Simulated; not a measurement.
# Hg2CuHf, PBE: a self-consistent calculation at fixed positions

Program: an electronic-structure code (development build), plane waves with its own PAW datasets. The cell is strained, with displaced atoms. It was generated, and needn't be a real material.

## Input

Lengths are in Å, energies in eV and positions fractional. Keys for the starting density, mixing and convergence are left out.

```yaml
crystal:
  lattice:
    - [0.063077, 3.54925, 3.485467]
    - [3.526971, 0.047661, 3.500884]
    - [3.565747, 3.603442, 0.008885]
  atoms:
    - { symbol: Hg, position: [0.988717, 0.996332, 0.014074] }
    - { symbol: Hg, position: [0.745612, 0.746413, 0.739611] }
    - { symbol: Cu, position: [0.493962, 0.502333, 0.502701] }
    - { symbol: Hf, position: [0.244238, 0.245812, 0.252943] }
kpoints:
  mp_grid: { grid: [5, 5, 5], shift: [0.0, 0.5, 0.0] }
magnetization:
  spin_polarized: false
scf:
  occupations: { method: fermi_dirac }
  lower_state_search: "off"
hamiltonian:
  pseudopotentials: { kind: paw }
  xc: pbe
basis:
  ecutwfc: 420
```

## Result

- Free energy: -49972.5305 eV per cell, -12493.1326 eV per atom (its zero depends on the PAW datasets)
- Energy extrapolated to zero smearing: -49972.5005 eV per cell
- Valence electrons: 85
- k-points at the start of the run: 63
- Spin: not polarised

Electrons near each atom are the smooth valence density's integral over a sphere (radii in Å: Hg 1.40, Cu 1.40, Hf 1.40). The spheres may overlap, only waves up to 11 Å⁻¹ are summed, and the values aren't ionic charges.

| Atom | Electrons |
|---|---|
| Hg 1 | 18.64 |
| Hg 2 | 18.52 |
| Cu 3 | 18.26 |
| Hf 4 | 23.64 |

Long-wave Fourier components of the smooth valence density, as its integral over the cell times exp(-iG·r), in electrons:

| h k l | d, Å | Re | Im |
|---|---|---|---|
| 1 1 1 | 4.108 | -0.12 | 5.12 |
| 0 0 1 | 4.094 | -2.43 | -6.15 |
| 0 1 0 | 4.036 | -0.85 | -4.42 |
| 1 0 0 | 4.012 | -0.78 | -4.55 |
| 1 0 1 | 3.551 | -3.40 | -1.56 |
| 0 1 1 | 3.514 | -3.38 | -2.79 |
| 1 1 0 | 3.489 | -3.37 | -0.21 |
| 1 1 2 | 2.535 | 49.6 | 1.27 |
| 0 1 -1 | 2.491 | 48.9 | 1.41 |
| 2 1 1 | 2.486 | 48.7 | 4.05 |
| 1 2 1 | 2.484 | 48.8 | 2.66 |
| 1 0 -1 | 2.467 | 48.4 | 2.78 |
| 1 -1 0 | 2.462 | 48.5 | 1.38 |
| 2 1 2 | 2.153 | -4.36 | -5.14 |

This state isn't known to be the ground state.
